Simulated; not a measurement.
# Sn2Cd4, r2SCAN: a self-consistent calculation at fixed positions

Program: an electronic-structure code (development build), plane waves with its own PAW datasets. The cell is a known structure type with other elements put in, at an estimated volume. It was generated, and needn't be a real material.

## Input

Lengths are in Å, energies in eV and positions fractional. Keys for the starting density, mixing and convergence are left out.

```yaml
crystal:
  lattice:
    - [5.741033, 0.0, 0.0]
    - [0.0, 5.741033, 0.0]
    - [0.0, 0.0, 3.861081]
  atoms:
    - { symbol: Sn, position: [0.0, 0.0, 0.0] }
    - { symbol: Sn, position: [0.5, 0.5, 0.5] }
    - { symbol: Cd, position: [0.3071, 0.3071, 0.0] }
    - { symbol: Cd, position: [0.1929, 0.8071, 0.5] }
    - { symbol: Cd, position: [0.6929, 0.6929, 0.0] }
    - { symbol: Cd, position: [0.8071, 0.1929, 0.5] }
kpoints:
  mp_grid: { grid: [3, 3, 5], shift: [0.0, 0.0, 0.5] }
magnetization:
  spin_polarized: false
scf:
  occupations: { method: fermi_dirac }
  lower_state_search: "off"
hamiltonian:
  pseudopotentials: { kind: paw }
  xc: r2scan
basis:
  ecutwfc: 500
```

## Result

- Free energy: -45143.2388 eV per cell, -7523.8731 eV per atom (its zero depends on the PAW datasets)
- Energy extrapolated to zero smearing: -45143.2003 eV per cell
- Valence electrons: 108
- k-points at the start of the run: 9
- Spin: not polarised

Electrons near each atom are the smooth valence density's integral over a sphere (radii in Å: Sn 1.40, Cd 1.40). The spheres may overlap, only waves up to 11 Å⁻¹ are summed, and the values aren't ionic charges.

| Atom | Electrons |
|---|---|
| Sn 1 | 13.05 |
| Sn 2 | 13.05 |
| Cd 3 | 19.12 |
| Cd 4 | 19.12 |
| Cd 5 | 19.12 |
| Cd 6 | 19.12 |

Long-wave Fourier components of the smooth valence density, as its integral over the cell times exp(-iG·r), in electrons:

| h k l | d, Å | Re | Im |
|---|---|---|---|
| 1 1 0 | 4.059 | 28.3 | 0.00 |
| 1 -1 0 | 4.059 | 28.3 | 0.00 |
| 0 1 1 | 3.204 | -2.32 | 0.00 |
| 0 1 -1 | 3.204 | -2.32 | 0.00 |
| 1 0 1 | 3.204 | -2.32 | 0.00 |
| 1 0 -1 | 3.204 | -2.32 | 0.00 |
| 0 2 0 | 2.870 | -23.6 | 0.00 |
| 2 0 0 | 2.870 | -23.6 | 0.00 |
| 1 1 1 | 2.798 | -44.8 | 0.00 |
| 1 1 -1 | 2.798 | -44.8 | 0.00 |
| 1 -1 1 | 2.798 | 44.8 | 0.00 |
| 1 -1 -1 | 2.798 | 44.8 | 0.00 |
| 1 2 0 | 2.567 | 29.4 | 0.00 |
| 1 -2 0 | 2.567 | -29.4 | 0.00 |

This state isn't known to be the ground state.
